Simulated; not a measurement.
# Au4Ti2, RPBE: a self-consistent calculation at fixed positions

Program: an electronic-structure code (development build), plane waves with its own PAW datasets. The cell matches entry 1510471 of the Crystallography Open Database, at 1.006 times its volume per atom.

## Input

Lengths are in Å, energies in eV and positions fractional. Keys for the starting density, mixing and convergence are left out.

```yaml
crystal:
  lattice:
    - [-1.71830074, 1.71830074, 4.27721624]
    - [3.43660148, -3.43660148, 8.55443248]
    - [1.71830074, 1.71830074, -4.27721624]
  atoms:
    - { symbol: Au, position: [0.164, 0.082, 0.0] }
    - { symbol: Au, position: [0.164, 0.582, 0.0] }
    - { symbol: Au, position: [0.836, 0.418, 0.0] }
    - { symbol: Au, position: [0.836, 0.918, 0.0] }
    - { symbol: Ti, position: [0.0, 0.0, 0.0], spin: 1, spin_axis: [0.3493, 0.3493, -0.86947] }
    - { symbol: Ti, position: [0.0, 0.5, 0.0], spin: -1, spin_axis: [0.3493, 0.3493, -0.86947] }
kpoints:
  mp_grid: { grid: [6, 3, 7], shift: [0.0, 0.5, 0.5] }
magnetization:
  noncollinear: true
  spin_orbit: false
scf:
  occupations: { method: cold, width: 0.2046 }
hamiltonian:
  pseudopotentials: { kind: paw }
  xc: rpbe
basis:
  ecutwfc: 420
```

## Result

- Free energy: -57537.0537 eV per cell, -9589.5090 eV per atom (its zero depends on the PAW datasets)
- Energy extrapolated to zero smearing: -57537.0583 eV per cell
- Valence electrons: 100
- k-points at the start of the run: 64
- Spin: spinor wavefunctions
- Total spin moment of the cell: about (0.0, 0.0, 0.0) μB

Electrons near each atom are the smooth valence density's integral over a sphere (radii in Å: Au 1.40, Ti 1.40). The spheres may overlap, only waves up to 11 Å⁻¹ are summed, and the values aren't ionic charges. The spin moments are the program's own, under a smooth weight round each atom that overlaps its neighbours', so an atom can show some of a neighbour's spin and they needn't add up to the total.

| Atom | Electrons | Spin moment (x, y, z), μB |
|---|---|---|
| Au 1 | 21.93 | 0.07, 0.07, -0.18 |
| Au 2 | 21.93 | -0.07, -0.07, 0.18 |
| Au 3 | 21.93 | -0.07, -0.07, 0.18 |
| Au 4 | 21.93 | 0.07, 0.07, -0.18 |
| Ti 5 | 24.51 | 0.24, 0.24, -0.60 |
| Ti 6 | 24.51 | -0.24, -0.24, 0.60 |

Long-wave Fourier components of the smooth valence density, as its integral over the cell times exp(-iG·r), in electrons:

| h k l | d, Å | Re | Im |
|---|---|---|---|
| 1 2 -1 | 4.277 | -8.56 | 0.00 |
| 0 2 0 | 3.189 | 41.1 | 0.00 |
| 0 2 -1 | 3.189 | 41.2 | 0.00 |
| 1 0 0 | 3.189 | 41.2 | 0.00 |
| 1 0 -1 | 3.189 | 41.1 | 0.00 |
| 0 0 1 | 2.430 | 50.2 | 0.00 |
| 1 -2 0 | 2.430 | 50.2 | 0.00 |
| 1 4 -2 | 2.194 | -21.0 | 0.00 |
| 1 4 -1 | 2.194 | -21.0 | 0.00 |
| 2 2 -2 | 2.194 | -21.0 | 0.00 |
| 2 2 -1 | 2.194 | -21.0 | 0.00 |
| 2 4 -2 | 2.139 | -7.09 | 0.00 |
| 0 4 -1 | 2.113 | -2.83 | 0.00 |
| 1 2 0 | 2.113 | -2.83 | 0.00 |

This state isn't known to be the ground state.
